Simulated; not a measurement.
# Sr2SbMnO6, PBE: a self-consistent calculation at fixed positions

Program: an electronic-structure code (development build), plane waves with its own PAW datasets. The cell is strained, with displaced atoms. It was generated, and needn't be a real material.

## Input

Lengths are in Å, energies in eV and positions fractional. Keys for the starting density, mixing and convergence are left out.

```yaml
crystal:
  lattice:
    - [-0.054888, 5.401306, -0.050925]
    - [5.445692, -0.054888, 0.021733]
    - [2.679594, 2.710251, -4.01991]
  atoms:
    - { symbol: Sr, position: [0.289311, 0.754091, 0.423161] }
    - { symbol: Sr, position: [0.77299, 0.247053, 0.421635] }
    - { symbol: Sb, position: [0.007087, 0.027072, 0.009815] }
    - { symbol: Mn, position: [0.51842, 0.554847, 0.969488] }
    - { symbol: O, position: [0.78564, 0.738892, 0.463462] }
    - { symbol: O, position: [0.187493, 0.209211, 0.581694] }
    - { symbol: O, position: [0.239608, 0.306063, 0.006214] }
    - { symbol: O, position: [0.261838, 0.729088, 0.982085] }
    - { symbol: O, position: [0.803008, 0.778028, 0.928144] }
    - { symbol: O, position: [0.813735, 0.28986, 0.897244] }
kpoints:
  mp_grid: { grid: [4, 4, 5], shift: [0.5, 0.5, 0.0] }
magnetization:
  spin_polarized: false
scf:
  occupations: { method: fermi_dirac }
  lower_state_search: "off"
hamiltonian:
  pseudopotentials: { kind: paw }
  xc: pbe
basis:
  ecutwfc: 420
```

## Result

- Free energy: -20875.8189 eV per cell, -2087.5819 eV per atom (its zero depends on the PAW datasets)
- Energy extrapolated to zero smearing: -20875.6747 eV per cell
- Valence electrons: 86
- k-points at the start of the run: 40
- Spin: not polarised

Electrons near each atom are the smooth valence density's integral over a sphere (radii in Å: Sr 1.40, Sb 1.40, Mn 1.40, O 0.95). The spheres may overlap, only waves up to 11 Å⁻¹ are summed, and the values aren't ionic charges.

| Atom | Electrons |
|---|---|
| Sr 1 | 8.11 |
| Sr 2 | 8.18 |
| Sb 3 | 14.94 |
| Mn 4 | 16.02 |
| O 5 | 5.79 |
| O 6 | 5.87 |
| O 7 | 5.83 |
| O 8 | 5.81 |
| O 9 | 5.77 |
| O 10 | 5.80 |

Long-wave Fourier components of the smooth valence density, as the integral over the cell of the density times exp(-iG·r), in electrons:

| h k l | d, Å | Re | Im |
|---|---|---|---|
| 0 1 0 | 4.519 | -2.23 | 2.69 |
| 1 0 1 | 4.516 | -1.36 | -2.04 |
| 0 1 1 | 4.487 | -1.41 | -0.31 |
| 1 0 0 | 4.439 | 5.31 | 0.62 |
| 0 0 1 | 4.005 | 20.9 | 2.94 |
| 1 -1 0 | 3.873 | 19.5 | 8.56 |
| 1 1 1 | 3.796 | 20.1 | -5.47 |
| 1 -1 1 | 2.811 | 17.1 | 10.1 |
| 1 1 2 | 2.766 | 14.9 | 6.27 |
| 1 -1 -1 | 2.758 | 17.5 | 0.08 |
| 1 1 0 | 2.744 | 17.0 | -8.73 |
| 0 2 1 | 2.722 | 15.9 | -2.20 |
| 2 0 1 | 2.700 | 17.2 | 0.67 |
| 1 0 2 | 2.411 | -9.38 | -5.16 |

This state isn't known to be the ground state. Spin polarisation was switched off, and a magnetic state may lie much lower.
